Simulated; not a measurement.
# Pb2As2O4Cl2Rh2P4, r2SCAN: a self-consistent calculation at fixed positions

Program: an electronic-structure code (development build), plane waves with its own PAW datasets. The cell is a stack of two films. It was generated, and needn't be a real material.

## Input

Lengths are in Å, energies in eV and positions fractional. Keys for the starting density, mixing and convergence are left out.

```yaml
crystal:
  lattice:
    - [5.244075, 0.043697, -0.000403]
    - [0.054965, 6.555985, -0.157273]
    - [-0.000641, -0.198758, 8.213906]
  atoms:
    - { symbol: Pb, position: [0.75849, 0.448654, 0.232217] }
    - { symbol: Pb, position: [0.225596, 0.832787, 0.389019] }
    - { symbol: As, position: [0.715585, 0.988915, 0.072755] }
    - { symbol: As, position: [0.266727, 0.343007, 0.580755] }
    - { symbol: O, position: [0.012542, 0.734771, 0.149341] }
    - { symbol: O, position: [0.51008, 0.558678, 0.489134] }
    - { symbol: O, position: [0.021991, 0.587439, 0.488625] }
    - { symbol: O, position: [0.515726, 0.788113, 0.131917] }
    - { symbol: Cl, position: [0.679471, 0.039515, 0.458859] }
    - { symbol: Cl, position: [0.234443, 0.248417, 0.158121] }
    - { symbol: Rh, position: [0.13821, 0.144288, 0.946929] }
    - { symbol: Rh, position: [0.611951, 0.593052, 0.908984] }
    - { symbol: P, position: [0.291138, 0.606407, 0.710164] }
    - { symbol: P, position: [0.929677, 0.812295, 0.812661] }
    - { symbol: P, position: [0.779788, 0.303613, 0.812574] }
    - { symbol: P, position: [0.49548, 0.135987, 0.723373] }
kpoints:
  mp_grid: { grid: [4, 3, 3], shift: [0.5, 0.5, 0.5] }
magnetization:
  spin_polarized: false
scf:
  occupations: { method: fermi_dirac, width: 0.0795 }
  lower_state_search: "off"
hamiltonian:
  pseudopotentials: { kind: paw }
  xc: r2scan
basis:
  ecutwfc: 500
```

## Result

- Free energy: -53869.3946 eV per cell, -3366.8372 eV per atom (its zero depends on the PAW datasets)
- Energy extrapolated to zero smearing: -53869.3125 eV per cell
- Valence electrons: 150
- k-points at the start of the run: 18
- Spin: not polarised

Electrons near each atom are the smooth valence density's integral over a sphere (radii in Å: Pb 1.40, As 1.40, O 0.95, Cl 1.28, Rh 1.40, P 1.39). The spheres may overlap, only waves up to 11 Å⁻¹ are summed, and the values aren't ionic charges.

| Atom | Electrons |
|---|---|
| Pb 1 | 11.82 |
| Pb 2 | 11.98 |
| As 3 | 14.25 |
| As 4 | 14.60 |
| O 5 | 5.50 |
| O 6 | 5.53 |
| O 7 | 5.58 |
| O 8 | 5.68 |
| Cl 9 | 6.23 |
| Cl 10 | 6.81 |
| Rh 11 | 16.79 |
| Rh 12 | 16.44 |
| P 13 | 4.97 |
| P 14 | 4.30 |
| P 15 | 5.07 |
| P 16 | 4.99 |

Long-wave Fourier components of the smooth valence density, as its integral over the cell times exp(-iG·r), in electrons:

| h k l | d, Å | Re | Im |
|---|---|---|---|
| 0 0 1 | 8.207 | 14.9 | -6.49 |
| 0 1 0 | 6.550 | -6.40 | 0.71 |
| 0 1 -1 | 5.244 | 4.04 | 5.97 |
| 1 0 0 | 5.244 | -5.82 | -1.10 |
| 0 1 1 | 5.003 | 27.8 | -8.66 |
| 1 0 1 | 4.420 | 10.3 | 18.2 |
| 1 0 -1 | 4.418 | -7.82 | 27.7 |
| 1 1 0 | 4.127 | -4.02 | -8.66 |
| 0 0 2 | 4.103 | 22.8 | -0.80 |
| 1 -1 0 | 4.060 | 20.2 | 2.56 |
| 1 1 -1 | 3.732 | -1.60 | -20.2 |
| 1 -1 1 | 3.684 | 14.4 | 24.1 |
| 1 1 1 | 3.643 | -5.10 | -24.4 |
| 1 -1 -1 | 3.596 | 26.8 | -14.4 |

This state isn't known to be the ground state.
